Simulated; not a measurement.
# K2PtCl6, r2SCAN: a self-consistent calculation at fixed positions

Program: an electronic-structure code (development build), plane waves with its own PAW datasets. The cell is strained, with displaced atoms. It was generated, and needn't be a real material.

## Input

Lengths are in Å, energies in eV and positions fractional. Keys for the starting density, mixing and convergence are left out.

```yaml
crystal:
  lattice:
    - [-0.07845, 4.68576, 4.702586]
    - [4.865336, -0.183658, 4.807794]
    - [4.77419, 4.699822, -0.092512]
  atoms:
    - { symbol: K, position: [0.257156, 0.241726, 0.254731] }
    - { symbol: K, position: [0.745679, 0.746707, 0.768044] }
    - { symbol: Pt, position: [0.998248, 0.001768, 0.005103] }
    - { symbol: Cl, position: [0.755259, 0.233572, 0.227913] }
    - { symbol: Cl, position: [0.256894, 0.785259, 0.199302] }
    - { symbol: Cl, position: [0.210718, 0.780754, 0.780069] }
    - { symbol: Cl, position: [0.758804, 0.25623, 0.735856] }
    - { symbol: Cl, position: [0.231565, 0.249249, 0.762539] }
    - { symbol: Cl, position: [0.75999, 0.74958, 0.244661] }
kpoints:
  mp_grid: { grid: [3, 3, 3], shift: [0.0, 0.5, 0.0] }
magnetization:
  spin_polarized: false
scf:
  occupations: { method: fermi_dirac, width: 0.0273 }
  lower_state_search: "off"
hamiltonian:
  pseudopotentials: { kind: paw }
  xc: r2scan
basis:
  ecutwfc: 500
```

## Result

- Free energy: -22135.2242 eV per cell, -2459.4694 eV per atom (its zero depends on the PAW datasets)
- Energy extrapolated to zero smearing: -22135.2242 eV per cell
- Valence electrons: 78
- k-points at the start of the run: 14
- Spin: not polarised

Electrons near each atom are the smooth valence density's integral over a sphere (radii in Å: K 1.40, Pt 1.40, Cl 1.28). The spheres may overlap, only waves up to 11 Å⁻¹ are summed, and the values aren't ionic charges.

| Atom | Electrons |
|---|---|
| K 1 | 7.80 |
| K 2 | 7.80 |
| Pt 3 | 17.48 |
| Cl 4 | 6.36 |
| Cl 5 | 6.38 |
| Cl 6 | 6.40 |
| Cl 7 | 6.22 |
| Cl 8 | 6.26 |
| Cl 9 | 6.24 |

Long-wave Fourier components of the smooth valence density, as the integral over the cell of the density times exp(-iG·r), in electrons:

| h k l | d, Å | Re | Im |
|---|---|---|---|
| 0 1 0 | 5.706 | 18.3 | -0.43 |
| 0 0 1 | 5.565 | 19.6 | -0.28 |
| 1 0 0 | 5.540 | 17.3 | 0.43 |
| 1 1 1 | 5.421 | 17.4 | -0.34 |
| 0 1 1 | 4.857 | 11.9 | 1.17 |
| 1 1 0 | 4.798 | 11.2 | -1.95 |
| 1 0 1 | 4.779 | 11.5 | 0.06 |
| 1 -1 0 | 3.468 | 15.2 | -1.97 |
| 0 1 -1 | 3.458 | 15.4 | 3.80 |
| 1 2 1 | 3.416 | 15.0 | -1.49 |
| 1 0 -1 | 3.411 | 14.8 | -2.24 |
| 1 1 2 | 3.348 | 15.1 | -4.06 |
| 2 1 1 | 3.319 | 14.4 | 0.23 |
| 0 2 1 | 2.963 | 6.91 | -0.22 |

This state isn't known to be the ground state.
